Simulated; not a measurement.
# Cs2Be4I6, a composed functional: a self-consistent calculation at fixed positions

Program: an electronic-structure code (development build), plane waves with its own PAW datasets. The cell is a slab in vacuum. It was generated, and needn't be a real material.

## Input

Lengths are in Å, energies in eV and positions fractional. Keys for the starting density, mixing and convergence are left out.

```yaml
crystal:
  lattice:
    - [8.063224, 0.0, 0.0]
    - [0.047491, 5.995567, 0.0]
    - [0.0, 0.0, 19.691073]
  atoms:
    - { symbol: Cs, position: [0.12975, 0.797901, 0.362096] }
    - { symbol: Cs, position: [0.536328, 0.250265, 0.221877] }
    - { symbol: Be, position: [0.815296, 0.002884, 0.047935] }
    - { symbol: Be, position: [0.095836, 0.512893, 0.161023] }
    - { symbol: Be, position: [0.053056, 0.021582, 0.155406] }
    - { symbol: Be, position: [0.835053, 0.528141, 0.044006] }
    - { symbol: I, position: [0.808105, 0.751425, 0.153103] }
    - { symbol: I, position: [0.09864, 0.238948, 0.058581] }
    - { symbol: I, position: [0.664677, 0.728287, 0.34114] }
    - { symbol: I, position: [0.00622, 0.243187, 0.261105] }
    - { symbol: I, position: [0.583407, 0.244463, 0.035614] }
    - { symbol: I, position: [0.341648, 0.784935, 0.175436] }
kpoints:
  mp_grid: { grid: [3, 3, 1], shift: [0.0, 0.5, 0.0] }
magnetization:
  spin_polarized: false
scf:
  occupations: { method: fermi_dirac }
  lower_state_search: "off"
hamiltonian:
  pseudopotentials: { kind: paw }
  xc: { exchange: slater, correlation: pbe }
basis:
  ecutwfc: 420
```

## Result

- Free energy: -54992.5698 eV per cell, -4582.7141 eV per atom (its zero depends on the PAW datasets)
- Energy extrapolated to zero smearing: -54992.4350 eV per cell
- Valence electrons: 128
- k-points at the start of the run: 5
- Spin: not polarised

Electrons near each atom are the smooth valence density's integral over a sphere (radii in Å: Cs 1.40, Be 1.31, I 1.40). The spheres may overlap, only waves up to 11 Å⁻¹ are summed, and the values aren't ionic charges.

| Atom | Electrons |
|---|---|
| Cs 1 | 6.67 |
| Cs 2 | 6.67 |
| Be 3 | 1.54 |
| Be 4 | 1.49 |
| Be 5 | 1.72 |
| Be 6 | 1.37 |
| I 7 | 15.07 |
| I 8 | 15.07 |
| I 9 | 15.06 |
| I 10 | 15.08 |
| I 11 | 15.08 |
| I 12 | 15.06 |

Long-wave Fourier components of the smooth valence density, as its integral over the cell times exp(-iG·r), in electrons:

| h k l | d, Å | Re | Im |
|---|---|---|---|
| 0 0 1 | 19.691 | 40.7 | -88.8 |
| 0 0 2 | 9.845 | -18.6 | -28.7 |
| 1 0 0 | 8.063 | 5.82 | 11.2 |
| 1 0 1 | 7.462 | 6.52 | -6.79 |
| 1 0 -1 | 7.462 | -6.81 | 6.56 |
| 0 0 3 | 6.564 | 8.84 | -11.7 |
| 1 0 2 | 6.238 | -11.7 | -1.70 |
| 1 0 -2 | 6.238 | 0.23 | 2.54 |
| 0 1 0 | 5.996 | 5.42 | -0.08 |
| 0 1 1 | 5.736 | 15.0 | -28.1 |
| 0 1 -1 | 5.736 | -9.37 | -20.6 |
| 0 1 2 | 5.121 | -10.5 | -26.0 |
| 0 1 -2 | 5.121 | 9.08 | -19.1 |
| 1 0 3 | 5.090 | 2.03 | 12.4 |

This state isn't known to be the ground state.
